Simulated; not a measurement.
# TlRbS2, a composed functional: a self-consistent calculation at fixed positions

Program: an electronic-structure code (development build), plane waves with its own PAW datasets. The cell is a known structure type with other elements put in, at an estimated volume. It was generated, and needn't be a real material.

## Input

Lengths are in Å, energies in eV and positions fractional. Keys for the starting density, mixing and convergence are left out.

```yaml
crystal:
  lattice:
    - [2.141812, 3.709723, 0.0]
    - [-2.141812, 3.709723, 0.0]
    - [0.0, -2.473148, 7.609584]
  atoms:
    - { symbol: Tl, position: [0.5, 0.5, 0.5] }
    - { symbol: Rb, position: [0.0, 0.0, 0.0] }
    - { symbol: S, position: [0.2624, 0.2624, 0.7872] }
    - { symbol: S, position: [0.7376, 0.7376, 0.2128] }
kpoints:
  mp_grid: { grid: [5, 5, 3], shift: [0.0, 0.0, 0.0] }
magnetization:
  spin_polarized: false
scf:
  occupations: { method: fermi_dirac }
  lower_state_search: "off"
hamiltonian:
  pseudopotentials: { kind: paw }
  xc:
    exchange: { pbe: { weight: 1.0, kappa: 1.165, mu: 0.1384 } }
    correlation: pbesol
basis:
  ecutwfc: 420
```

## Result

- Free energy: -16331.9022 eV per cell, -4082.9755 eV per atom (its zero depends on the PAW datasets)
- Energy extrapolated to zero smearing: -16331.8117 eV per cell
- Valence electrons: 34
- k-points at the start of the run: 24
- Spin: not polarised

Electrons near each atom are the smooth valence density's integral over a sphere (radii in Å: Tl 1.40, Rb 1.40, S 1.32). The spheres may overlap, only waves up to 11 Å⁻¹ are summed, and the values aren't ionic charges.

| Atom | Electrons |
|---|---|
| Tl 1 | 11.03 |
| Rb 2 | 7.57 |
| S 3 | 5.05 |
| S 4 | 5.05 |

Long-wave Fourier components of the smooth valence density, as its integral over the cell times exp(-iG·r), in electrons:

| h k l | d, Å | Re | Im |
|---|---|---|---|
| 0 0 1 | 7.610 | -1.26 | 0.00 |
| 0 0 2 | 3.805 | 7.31 | 0.00 |
| 0 1 0 | 3.662 | -3.58 | 0.00 |
| 1 0 0 | 3.662 | -3.58 | 0.00 |
| 1 1 -1 | 3.662 | -3.58 | 0.00 |
| 0 1 -1 | 3.528 | 6.47 | 0.00 |
| 1 0 -1 | 3.528 | 6.47 | 0.00 |
| 1 1 0 | 3.528 | 6.47 | 0.00 |
| 0 1 1 | 3.110 | 16.8 | 0.00 |
| 1 0 1 | 3.110 | 16.8 | 0.00 |
| 1 1 -2 | 3.110 | 16.8 | 0.00 |
| 0 1 -2 | 2.879 | -4.44 | 0.00 |
| 1 0 -2 | 2.879 | -4.44 | 0.00 |
| 1 1 1 | 2.879 | -4.44 | 0.00 |

This state isn't known to be the ground state.
